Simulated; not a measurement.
# Ni, a composed functional: a self-consistent calculation at fixed positions

Program: an electronic-structure code (development build), plane waves with its own PAW datasets. The system is an isolated atom, molecule or cluster in a periodic box.

## Input

Lengths are in Å, energies in eV and positions fractional. Keys for the starting density, mixing and convergence are left out.

```yaml
crystal:
  lattice:
    - [9.028082, 0.0, 0.0]
    - [0.0, 9.028082, 0.0]
    - [0.0, 0.0, 9.028082]
  atoms:
    - { symbol: Ni, position: [0.5, 0.5, 0.5], spin: 2.0 }
kpoints:
  mp_grid: { grid: [1, 1, 1], shift: [0, 0, 0] }
magnetization:
  spin_polarized: true
scf:
  occupations: { method: fermi_dirac }
hamiltonian:
  pseudopotentials: { kind: paw }
  xc: { preset: r2scan0, exx: 0.352 }
basis:
  ecutwfc: 500
```

## Result

- Free energy: -5838.3962 eV per cell, -5838.3962 eV per atom (its zero depends on the PAW datasets)
- Energy extrapolated to zero smearing: -5838.3962 eV per cell
- Valence electrons: 18
- k-points at the start of the run: 1
- Spin: collinear
- Total spin moment of the cell: about 2.0 μB

Electrons near each atom are the smooth valence density's integral over a sphere (radii in Å: Ni 1.38). The spheres may overlap, only waves up to 11 Å⁻¹ are summed, and the values aren't ionic charges. The spin moments are the program's own, from other spheres that don't overlap.

| Atom | Electrons | Spin moment, μB |
|---|---|---|
| Ni 1 | 16.87 | 1.99 |

Long-wave Fourier components of the smooth valence density, as its integral over the cell times exp(-iG·r), in electrons:

| h k l | d, Å | Re | Im |
|---|---|---|---|
| 0 0 1 | 9.028 | -17.3 | 0.00 |
| 0 1 0 | 9.028 | -17.3 | 0.00 |
| 1 0 0 | 9.028 | -17.3 | 0.00 |
| 0 1 1 | 6.384 | 16.8 | 0.00 |
| 0 1 -1 | 6.384 | 16.7 | 0.00 |
| 1 0 1 | 6.384 | 16.8 | 0.00 |
| 1 0 -1 | 6.384 | 16.7 | 0.00 |
| 1 1 0 | 6.384 | 16.7 | 0.00 |
| 1 -1 0 | 6.384 | 16.7 | 0.00 |
| 1 1 1 | 5.212 | -16.2 | 0.00 |
| 1 1 -1 | 5.212 | -16.2 | 0.00 |
| 1 -1 1 | 5.212 | -16.2 | 0.00 |
| 1 -1 -1 | 5.212 | -16.2 | 0.00 |
| 0 0 2 | 4.514 | 15.7 | 0.00 |

A later search on this cell and these settings reached a state 509 meV per atom lower, so the state above isn't the ground state.
